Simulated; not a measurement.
# Co3SSn4, PBE: a self-consistent calculation at fixed positions

Program: an electronic-structure code (development build), plane waves with its own PAW datasets. The system is an isolated atom, molecule or cluster in a periodic box.

## Input

Lengths are in Å, energies in eV and positions fractional. Keys for the starting density, mixing and convergence are left out.

```yaml
crystal:
  lattice:
    - [14.395586, 0.0, 0.0]
    - [0.0, 14.215081, 0.0]
    - [0.0, 0.0, 13.927707]
  atoms:
    - { symbol: Co, position: [0.461646243, 0.422991191, 0.342821524], spin: 3 }
    - { symbol: Co, position: [0.63097931, 0.3971972, 0.394288381], spin: 3 }
    - { symbol: Co, position: [0.568733839, 0.559805135, 0.375694854], spin: 3 }
    - { symbol: S, position: [0.52645662, 0.462345602, 0.47364478] }
    - { symbol: Sn, position: [0.473411043, 0.463842309, 0.657178476] }
    - { symbol: Sn, position: [0.331679286, 0.385936683, 0.460109541] }
    - { symbol: Sn, position: [0.545803856, 0.664109018, 0.518389106] }
    - { symbol: Sn, position: [0.668320714, 0.335890982, 0.563539747] }
kpoints:
  mp_grid: { grid: [1, 1, 1], shift: [0.0, 0.0, 0.0] }
magnetization:
  spin_polarized: true
scf:
  occupations: { method: fermi_dirac }
hamiltonian:
  pseudopotentials: { kind: paw }
  xc: pbe
total_charge: -1
basis:
  ecutwfc: 420
```

## Result

- Free energy: -40368.3546 eV per cell, -5046.0443 eV per atom (its zero depends on the PAW datasets)
- Energy extrapolated to zero smearing: -40368.1149 eV per cell
- Valence electrons: 114
- k-points at the start of the run: 1
- Spin: collinear
- Total spin moment of the cell: about 1.8 μB

Electrons near each atom are the smooth valence density's integral over a sphere (radii in Å: Co 1.39, S 1.32, Sn 1.40). The spheres may overlap, only waves up to 11 Å⁻¹ are summed, and the values aren't ionic charges. The spin moments are the program's own, from other spheres that don't overlap.

| Atom | Electrons | Spin moment, μB |
|---|---|---|
| Co 1 | 16.55 | 1.25 |
| Co 2 | 16.60 | 1.21 |
| Co 3 | 16.72 | 1.05 |
| S 4 | 5.85 | -0.01 |
| Sn 5 | 12.04 | -0.01 |
| Sn 6 | 12.09 | -0.13 |
| Sn 7 | 12.11 | -0.11 |
| Sn 8 | 12.08 | -0.14 |

Long-wave Fourier components of the smooth valence density, as its integral over the cell times exp(-iG·r), in electrons:

| h k l | d, Å | Re | Im |
|---|---|---|---|
| 1 0 0 | 14.396 | -88.8 | 17.9 |
| 0 1 0 | 14.215 | -87.2 | -25.2 |
| 0 0 1 | 13.928 | -87.1 | -22.3 |
| 1 1 0 | 10.115 | 71.7 | 1.38 |
| 1 -1 0 | 10.115 | 68.2 | -22.4 |
| 1 0 1 | 10.010 | 69.1 | 3.34 |
| 1 0 -1 | 10.010 | 62.6 | -33.6 |
| 0 1 1 | 9.948 | 59.4 | 38.6 |
| 0 1 -1 | 9.948 | 69.5 | -2.03 |
| 1 1 1 | 8.184 | -51.9 | -10.8 |
| 1 1 -1 | 8.184 | -51.2 | 14.9 |
| 1 -1 1 | 8.184 | -57.8 | -4.58 |
| 1 -1 -1 | 8.184 | -39.5 | 35.6 |
| 2 0 0 | 7.198 | 37.5 | -25.1 |

This state isn't known to be the ground state.
